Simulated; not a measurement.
# N4Cd4Ca2, PBE: a self-consistent calculation at fixed positions

Program: an electronic-structure code (development build), plane waves with its own PAW datasets. The cell is a known structure type with other elements put in, at an estimated volume. It was generated, and needn't be a real material.

## Input

Lengths are in Å, energies in eV and positions fractional. Keys for the starting density, mixing and convergence are left out.

```yaml
crystal:
  lattice:
    - [-3.243009, 3.243009, 4.011675]
    - [3.243009, -3.243009, 4.011675]
    - [3.243009, 3.243009, -4.011675]
  atoms:
    - { symbol: "N", position: [0.3312, 0.8312, 0.1624] }
    - { symbol: "N", position: [0.8312, 0.6688, 0.5] }
    - { symbol: "N", position: [0.6688, 0.1688, 0.8376] }
    - { symbol: "N", position: [0.1688, 0.3312, 0.5] }
    - { symbol: Cd, position: [0.8794, 0.3794, 0.2588] }
    - { symbol: Cd, position: [0.3794, 0.1206, 0.5] }
    - { symbol: Cd, position: [0.1206, 0.6206, 0.7412] }
    - { symbol: Cd, position: [0.6206, 0.8794, 0.5] }
    - { symbol: Ca, position: [0.25, 0.25, 0.0] }
    - { symbol: Ca, position: [0.75, 0.75, 0.0] }
kpoints:
  mp_grid: { grid: [4, 4, 4], shift: [0.5, 0.5, 0.5] }
magnetization:
  spin_polarized: false
scf:
  occupations: { method: cold, width: 0.0103 }
  lower_state_search: "off"
hamiltonian:
  pseudopotentials: { kind: paw }
  xc: pbe
basis:
  ecutwfc: 420
```

## Result

- Free energy: -38173.2007 eV per cell, -3817.3201 eV per atom (its zero depends on the PAW datasets)
- Energy extrapolated to zero smearing: -38173.2007 eV per cell
- Valence electrons: 120
- k-points at the start of the run: 11
- Spin: not polarised

Electrons near each atom are the smooth valence density's integral over a sphere (radii in Å: N 1.02, Cd 1.40, Ca 1.40). The spheres may overlap, only waves up to 11 Å⁻¹ are summed, and the values aren't ionic charges.

| Atom | Electrons |
|---|---|
| N 1 | 5.08 |
| N 2 | 5.08 |
| N 3 | 5.08 |
| N 4 | 5.08 |
| Cd 5 | 20.06 |
| Cd 6 | 20.06 |
| Cd 7 | 20.06 |
| Cd 8 | 20.06 |
| Ca 9 | 8.32 |
| Ca 10 | 8.32 |

Long-wave Fourier components of the smooth valence density, as its integral over the cell times exp(-iG·r), in electrons:

| h k l | d, Å | Re | Im |
|---|---|---|---|
| 0 0 1 | 4.586 | -24.4 | 0.00 |
| 1 -1 0 | 4.586 | -24.4 | 0.00 |
| 1 1 -1 | 4.012 | 66.0 | 0.00 |
| 1 -1 1 | 3.243 | 7.01 | 0.00 |
| 1 -1 -1 | 3.243 | 7.01 | 0.00 |
| 0 2 -1 | 3.019 | -43.0 | 0.00 |
| 1 1 0 | 3.019 | -43.0 | 0.00 |
| 1 1 -2 | 3.019 | -43.0 | 0.00 |
| 2 0 -1 | 3.019 | -43.0 | 0.00 |
| 0 1 1 | 2.728 | -24.9 | 0.00 |
| 0 1 -2 | 2.728 | 24.9 | 0.00 |
| 1 0 1 | 2.728 | 24.9 | 0.00 |
| 1 0 -2 | 2.728 | -24.9 | 0.00 |
| 1 -2 0 | 2.728 | 24.9 | 0.00 |

This state isn't known to be the ground state.
